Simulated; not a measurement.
# Pu2O2Br2, r2SCAN: a self-consistent calculation at fixed positions

Program: an electronic-structure code (development build), plane waves with its own PAW datasets. The cell matches entry 9009178 of the Crystallography Open Database, at 1.011 times its volume per atom.

## Input

Lengths are in Å, energies in eV and positions fractional. Keys for the starting density, mixing and convergence are left out.

```yaml
crystal:
  lattice:
    - [4.036977, 0.0, 0.0]
    - [0.0, 4.036977, 0.0]
    - [0.0, 0.0, 7.599192]
  atoms:
    - { symbol: Pu, position: [0.0, 0.5, 0.16], spin: 5.0 }
    - { symbol: Pu, position: [0.5, 0.0, 0.84], spin: 5.0 }
    - { symbol: O, position: [0.0, 0.0, 0.0] }
    - { symbol: O, position: [0.5, 0.5, 0.0] }
    - { symbol: Br, position: [0.0, 0.5, 0.64] }
    - { symbol: Br, position: [0.5, 0.0, 0.36] }
kpoints:
  mp_grid: { grid: [5, 5, 3], shift: [0.5, 0.5, 0.5] }
magnetization:
  spin_polarized: true
  magnetic_field: 100.95
scf:
  occupations: { method: fermi_dirac, width: 0.0887 }
hamiltonian:
  pseudopotentials: { kind: paw }
  xc: r2scan
basis:
  ecutwfc: 500
```

## Result

- Free energy: -36892.2287 eV per cell, -6148.7048 eV per atom (its zero depends on the PAW datasets)
- Energy extrapolated to zero smearing: -36892.1887 eV per cell
- Valence electrons: 58
- k-points at the start of the run: 38 (the crystal's symmetry wasn't imposed)
- Spin: collinear
- Total spin moment of the cell: about 10.0 μB

Electrons near each atom are the smooth valence density's integral over a sphere (radii in Å: Pu 1.40, O 0.95, Br 1.40). The spheres may overlap, only waves up to 11 Å⁻¹ are summed, and the values aren't ionic charges. The spin moments are the program's own, from other spheres that don't overlap.

| Atom | Electrons | Spin moment, μB |
|---|---|---|
| Pu 1 | 13.21 | 4.42 |
| Pu 2 | 13.21 | 4.42 |
| O 3 | 5.76 | -0.04 |
| O 4 | 5.76 | -0.04 |
| Br 5 | 6.15 | -0.01 |
| Br 6 | 6.15 | -0.01 |

Long-wave Fourier components of the smooth valence density, as the integral over the cell of the density times exp(-iG·r), in electrons:

| h k l | d, Å | Re | Im |
|---|---|---|---|
| 0 0 1 | 7.599 | 18.6 | 0.00 |
| 0 0 2 | 3.800 | 0.60 | 0.00 |
| 0 1 1 | 3.565 | 0.04 | 9.40 |
| 0 1 -1 | 3.565 | -0.04 | -9.40 |
| 1 0 1 | 3.565 | 0.00 | -9.41 |
| 1 0 -1 | 3.565 | 0.00 | 9.42 |
| 1 1 0 | 2.855 | -10.5 | 0.04 |
| 1 -1 0 | 2.855 | -10.5 | -0.04 |
| 0 1 2 | 2.767 | 0.03 | 17.0 |
| 0 1 -2 | 2.767 | -0.03 | -17.0 |
| 1 0 2 | 2.767 | 0.00 | -17.0 |
| 1 0 -2 | 2.767 | 0.00 | 17.0 |
| 1 1 1 | 2.672 | 4.41 | -0.03 |
| 1 1 -1 | 2.672 | 4.43 | 0.06 |

This state isn't known to be the ground state. An open f shell has many self-consistent states, and a run often ends in a higher one.
